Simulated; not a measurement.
# LaP, r2SCAN: a self-consistent calculation at fixed positions

Program: an electronic-structure code (development build), plane waves with its own PAW datasets. The cell is a known structure type with other elements put in, at an estimated volume. It was generated, and needn't be a real material.

## Input

Lengths are in Å, energies in eV and positions fractional. Keys for the starting density, mixing and convergence are left out.

```yaml
crystal:
  lattice:
    - [0.0, 2.968509, 2.968509]
    - [2.968509, 0.0, 2.968509]
    - [2.968509, 2.968509, 0.0]
  atoms:
    - { symbol: La, position: [0.0, 0.0, 0.0] }
    - { symbol: P, position: [0.5, 0.5, 0.5] }
kpoints:
  mp_grid: { grid: [5, 5, 5], shift: [0.0, 0.0, 0.0] }
magnetization:
  spin_polarized: false
scf:
  occupations: { method: fermi_dirac }
  lower_state_search: "off"
hamiltonian:
  pseudopotentials: { kind: paw }
  xc: r2scan
basis:
  ecutwfc: 500
```

## Result

- Free energy: -7027.4103 eV per cell, -3513.7051 eV per atom (its zero depends on the PAW datasets)
- Energy extrapolated to zero smearing: -7027.4017 eV per cell
- Valence electrons: 16
- k-points at the start of the run: 10
- Spin: not polarised

Electrons near each atom are the smooth valence density's integral over a sphere (radii in Å: La 1.40, P 1.39). The spheres may overlap, only waves up to 11 Å⁻¹ are summed, and the values aren't ionic charges.

| Atom | Electrons |
|---|---|
| La 1 | 8.20 |
| P 2 | 4.64 |

Long-wave Fourier components of the smooth valence density, as its integral over the cell times exp(-iG·r), in electrons:

| h k l | d, Å | Re | Im |
|---|---|---|---|
| 0 1 0 | 3.428 | 2.47 | 0.00 |
| 1 0 0 | 3.428 | 2.47 | 0.00 |
| 0 0 1 | 3.428 | 2.47 | 0.00 |
| 1 1 1 | 3.428 | 2.47 | 0.00 |
| 0 1 1 | 2.969 | 5.75 | 0.00 |
| 1 0 1 | 2.969 | 5.75 | 0.00 |
| 1 1 0 | 2.969 | 5.75 | 0.00 |
| 0 1 -1 | 2.099 | 2.09 | 0.00 |
| 1 0 -1 | 2.099 | 2.09 | 0.00 |
| 1 1 2 | 2.099 | 2.09 | 0.00 |
| 1 2 1 | 2.099 | 2.09 | 0.00 |
| 1 -1 0 | 2.099 | 2.09 | 0.00 |
| 2 1 1 | 2.099 | 2.09 | 0.00 |
| 0 1 2 | 1.790 | 0.88 | 0.00 |

This state isn't known to be the ground state.
